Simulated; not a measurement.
# F6KVCs2, PBE: a self-consistent calculation at fixed positions

Program: an electronic-structure code (development build), plane waves with its own PAW datasets. The cell is strained, with displaced atoms. It was generated, and needn't be a real material.

## Input

Lengths are in Å, energies in eV and positions fractional. Keys for the starting density, mixing and convergence are left out.

```yaml
crystal:
  lattice:
    - [0.051214, 4.350111, 4.344897]
    - [4.442022, 0.031376, 4.364735]
    - [4.548637, 4.476564, -0.075239]
  atoms:
    - { symbol: F, position: [0.777739, 0.219246, 0.217569] }
    - { symbol: F, position: [0.225801, 0.776685, 0.214675] }
    - { symbol: F, position: [0.213259, 0.780764, 0.788274] }
    - { symbol: F, position: [0.775996, 0.225299, 0.787943] }
    - { symbol: F, position: [0.207203, 0.213716, 0.79159] }
    - { symbol: F, position: [0.783276, 0.782754, 0.213082] }
    - { symbol: K, position: [0.507021, 0.492922, 0.504315] }
    - { symbol: V, position: [0.003157, 0.00236, 0.997799] }
    - { symbol: Cs, position: [0.250876, 0.252292, 0.247852] }
    - { symbol: Cs, position: [0.746145, 0.737511, 0.758096] }
kpoints:
  mp_grid: { grid: [4, 4, 4], shift: [0.0, 0.0, 0.0] }
magnetization:
  spin_polarized: false
scf:
  occupations: { method: fermi_dirac }
  lower_state_search: "off"
hamiltonian:
  pseudopotentials: { kind: paw }
  xc: pbe
basis:
  ecutwfc: 420
```

## Result

- Free energy: -20653.0341 eV per cell, -2065.3034 eV per atom (its zero depends on the PAW datasets)
- Energy extrapolated to zero smearing: -20652.8473 eV per cell
- Valence electrons: 82
- k-points at the start of the run: 36
- Spin: not polarised

Electrons near each atom are the smooth valence density's integral over a sphere (radii in Å: F 0.96, K 1.40, V 1.40, Cs 1.40). The spheres may overlap, only waves up to 11 Å⁻¹ are summed, and the values aren't ionic charges.

| Atom | Electrons |
|---|---|
| F 1 | 6.73 |
| F 2 | 6.73 |
| F 3 | 6.73 |
| F 4 | 6.74 |
| F 5 | 6.76 |
| F 6 | 6.73 |
| K 7 | 7.94 |
| V 8 | 13.33 |
| Cs 9 | 6.71 |
| Cs 10 | 6.71 |

Long-wave Fourier components of the smooth valence density, as its integral over the cell times exp(-iG·r), in electrons:

| h k l | d, Å | Re | Im |
|---|---|---|---|
| 0 0 1 | 5.222 | 13.1 | 0.17 |
| 1 1 1 | 5.104 | 12.4 | 0.03 |
| 0 1 0 | 5.058 | 10.5 | -0.44 |
| 1 0 0 | 5.026 | 11.2 | 0.28 |
| 0 1 1 | 4.467 | 20.0 | -0.05 |
| 1 0 1 | 4.395 | 19.9 | 0.05 |
| 1 1 0 | 4.391 | 20.4 | -1.03 |
| 1 1 2 | 3.190 | 11.5 | 0.19 |
| 1 0 -1 | 3.151 | 11.4 | -1.09 |
| 0 1 -1 | 3.140 | 11.0 | 0.39 |
| 1 2 1 | 3.113 | 10.7 | -0.64 |
| 1 -1 0 | 3.079 | 10.1 | -0.73 |
| 2 1 1 | 3.074 | 10.6 | -0.38 |
| 0 1 2 | 2.727 | 2.69 | 0.25 |

This state isn't known to be the ground state.
